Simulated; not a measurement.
# Sc2Cl6, PBE: a self-consistent calculation at fixed positions

Program: an electronic-structure code (development build), plane waves with its own PAW datasets. The cell is disordered. It was generated, and needn't be a real material.

## Input

Lengths are in Å, energies in eV and positions fractional. Keys for the starting density, mixing and convergence are left out.

```yaml
crystal:
  lattice:
    - [6.771683, -0.297886, 0.377651]
    - [0.891007, 6.126345, 1.740905]
    - [-0.137568, 1.234777, 6.064883]
  atoms:
    - { symbol: Sc, position: [0.695865, 0.972291, 0.750822] }
    - { symbol: Sc, position: [0.959633, 0.492696, 0.327292] }
    - { symbol: Cl, position: [0.18545, 0.897501, 0.390015] }
    - { symbol: Cl, position: [0.698423, 0.449402, 0.805851] }
    - { symbol: Cl, position: [0.54151, 0.085922, 0.202893] }
    - { symbol: Cl, position: [0.162889, 0.027007, 0.887038] }
    - { symbol: Cl, position: [0.41209, 0.561613, 0.098269] }
    - { symbol: Cl, position: [0.122691, 0.494918, 0.822378] }
kpoints:
  mp_grid: { grid: [3, 3, 3], shift: [0.5, 0.5, 0.0] }
magnetization:
  spin_polarized: false
scf:
  occupations: { method: fermi_dirac }
  lower_state_search: "off"
hamiltonian:
  pseudopotentials: { kind: paw }
  xc: pbe
basis:
  ecutwfc: 420
```

## Result

- Free energy: -10749.9001 eV per cell, -1343.7375 eV per atom (its zero depends on the PAW datasets)
- Energy extrapolated to zero smearing: -10749.7268 eV per cell
- Valence electrons: 64
- k-points at the start of the run: 14
- Spin: not polarised

Electrons near each atom are the smooth valence density's integral over a sphere (radii in Å: Sc 1.40, Cl 1.28). The spheres may overlap, only waves up to 11 Å⁻¹ are summed, and the values aren't ionic charges.

| Atom | Electrons |
|---|---|
| Sc 1 | 8.98 |
| Sc 2 | 8.98 |
| Cl 3 | 6.02 |
| Cl 4 | 6.09 |
| Cl 5 | 6.06 |
| Cl 6 | 6.03 |
| Cl 7 | 6.06 |
| Cl 8 | 6.04 |

Long-wave Fourier components of the smooth valence density, as the integral over the cell of the density times exp(-iG·r), in electrons:

| h k l | d, Å | Re | Im |
|---|---|---|---|
| 1 0 0 | 6.743 | 2.75 | -0.02 |
| 0 1 0 | 5.699 | -1.51 | 0.92 |
| 0 0 1 | 5.519 | 6.81 | 2.81 |
| 0 1 1 | 5.357 | -1.13 | 1.81 |
| 1 1 0 | 4.618 | -4.11 | 0.99 |
| 1 1 1 | 4.361 | 1.37 | 2.52 |
| 1 0 -1 | 4.336 | 0.45 | -2.47 |
| 1 0 1 | 4.209 | -14.0 | -1.96 |
| 1 -1 0 | 4.129 | -11.7 | -1.17 |
| 1 -1 -1 | 4.046 | 13.1 | -3.55 |
| 2 0 0 | 3.372 | -1.65 | -12.4 |
| 0 1 -1 | 3.290 | -2.12 | -6.59 |
| 0 2 1 | 3.187 | -1.41 | -1.26 |
| 0 1 2 | 3.093 | -0.70 | 0.00 |

This state isn't known to be the ground state.
